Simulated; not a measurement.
# AsRu2B2, r2SCAN: a self-consistent calculation at fixed positions

Program: an electronic-structure code (development build), plane waves with its own PAW datasets. The cell is a crystal's, with a point defect. It was generated, and needn't be a real material.

## Input

Lengths are in Å, energies in eV and positions fractional. Keys for the starting density, mixing and convergence are left out.

```yaml
crystal:
  lattice:
    - [5.456745, 0.050484, 0.004723]
    - [-2.684652, 4.659343, 0.008856]
    - [0.002587, 0.007095, 2.978418]
  atoms:
    - { symbol: As, position: [0.990202, 0.996621, 0.976522] }
    - { symbol: Ru, position: [0.474751, 0.494575, 0.499963] }
    - { symbol: Ru, position: [0.033437, 0.519792, 0.513015] }
    - { symbol: B, position: [0.332929, 0.708372, 0.07636] }
    - { symbol: B, position: [0.670131, 0.325119, 0.054156] }
kpoints:
  mp_grid: { grid: [4, 4, 6], shift: [0.5, 0.5, 0.0] }
magnetization:
  spin_polarized: false
scf:
  occupations: { method: fermi_dirac }
  lower_state_search: "off"
hamiltonian:
  pseudopotentials: { kind: paw }
  xc: r2scan
basis:
  ecutwfc: 500
```

## Result

- Free energy: -16955.1195 eV per cell, -3391.0239 eV per atom (its zero depends on the PAW datasets)
- Energy extrapolated to zero smearing: -16955.0632 eV per cell
- Valence electrons: 53
- k-points at the start of the run: 48
- Spin: not polarised

Electrons near each atom are the smooth valence density's integral over a sphere (radii in Å: As 1.40, Ru 1.40, B 1.15). The spheres may overlap, only waves up to 11 Å⁻¹ are summed, and the values aren't ionic charges.

| Atom | Electrons |
|---|---|
| As 1 | 13.62 |
| Ru 2 | 15.30 |
| Ru 3 | 15.49 |
| B 4 | 2.95 |
| B 5 | 2.56 |

Long-wave Fourier components of the smooth valence density, as its integral over the cell times exp(-iG·r), in electrons:

| h k l | d, Å | Re | Im |
|---|---|---|---|
| 1 0 0 | 4.753 | 10.2 | -3.98 |
| 0 1 0 | 4.684 | -14.7 | 1.60 |
| 1 -1 0 | 4.677 | 9.62 | 2.95 |
| 0 0 1 | 2.978 | -7.11 | 1.12 |
| 1 1 0 | 2.732 | 11.9 | 5.16 |
| 2 -1 0 | 2.728 | -5.49 | 1.29 |
| 1 -2 0 | 2.689 | 11.3 | 0.14 |
| 1 0 1 | 2.528 | 8.01 | 5.83 |
| 1 0 -1 | 2.519 | 8.14 | 1.25 |
| 0 1 1 | 2.519 | 23.9 | 0.52 |
| 1 -1 -1 | 2.513 | 7.81 | -2.55 |
| 1 -1 1 | 2.511 | 7.72 | -0.37 |
| 0 1 -1 | 2.508 | 23.7 | -1.50 |
| 2 0 0 | 2.377 | 21.2 | 0.31 |

This state isn't known to be the ground state.
